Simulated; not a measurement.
# Si2Pt2Th, PBE: a self-consistent calculation at fixed positions

Program: an electronic-structure code (development build), plane waves with its own PAW datasets. The cell is strained, with displaced atoms. It was generated, and needn't be a real material.

## Input

Lengths are in Å, energies in eV and positions fractional. Keys for the starting density, mixing and convergence are left out.

```yaml
crystal:
  lattice:
    - [0.053734, 4.219385, 0.020965]
    - [4.30015, 0.053734, -0.021805]
    - [2.202012, 2.112456, -4.689742]
  atoms:
    - { symbol: Si, position: [0.354532, 0.358718, 0.251849] }
    - { symbol: Si, position: [0.604979, 0.61287, 0.754072] }
    - { symbol: Pt, position: [0.770038, 0.276172, 0.515395] }
    - { symbol: Pt, position: [0.265184, 0.749014, 0.505297] }
    - { symbol: Th, position: [0.986356, 0.980982, 0.018389] }
kpoints:
  mp_grid: { grid: [5, 5, 4], shift: [0.0, 0.0, 0.5] }
magnetization:
  spin_polarized: false
scf:
  occupations: { method: fermi_dirac }
  lower_state_search: "off"
hamiltonian:
  pseudopotentials: { kind: paw }
  xc: pbe
basis:
  ecutwfc: 420
```

## Result

- Free energy: -39555.6670 eV per cell, -7911.1334 eV per atom (its zero depends on the PAW datasets)
- Energy extrapolated to zero smearing: -39555.6297 eV per cell
- Valence electrons: 56
- k-points at the start of the run: 50
- Spin: not polarised

Electrons near each atom are the smooth valence density's integral over a sphere (radii in Å: Si 1.40, Pt 1.40, Th 1.40). The spheres may overlap, only waves up to 11 Å⁻¹ are summed, and the values aren't ionic charges.

| Atom | Electrons |
|---|---|
| Si 1 | 4.01 |
| Si 2 | 4.15 |
| Pt 3 | 17.41 |
| Pt 4 | 17.39 |
| Th 5 | 8.59 |

Long-wave Fourier components of the smooth valence density, as its integral over the cell times exp(-iG·r), in electrons:

| h k l | d, Å | Re | Im |
|---|---|---|---|
| 0 0 1 | 4.689 | -21.6 | 1.04 |
| 0 1 1 | 3.924 | 6.25 | -0.62 |
| 0 1 0 | 3.892 | 0.94 | 0.66 |
| 1 0 0 | 3.862 | 3.55 | 0.12 |
| 1 0 1 | 3.832 | 1.91 | -0.25 |
| 1 1 1 | 3.050 | -15.0 | 6.45 |
| 1 -1 0 | 2.974 | -15.7 | 0.65 |
| 1 1 2 | 2.557 | 19.8 | -5.82 |
| 1 1 0 | 2.556 | 20.4 | -3.00 |
| 0 1 2 | 2.541 | 0.64 | 0.32 |
| 1 -1 -1 | 2.528 | 20.5 | 0.79 |
| 1 0 -1 | 2.524 | 3.47 | 0.59 |
| 0 1 -1 | 2.516 | 4.07 | 0.64 |
| 1 0 2 | 2.499 | 4.42 | -0.61 |

This state isn't known to be the ground state.
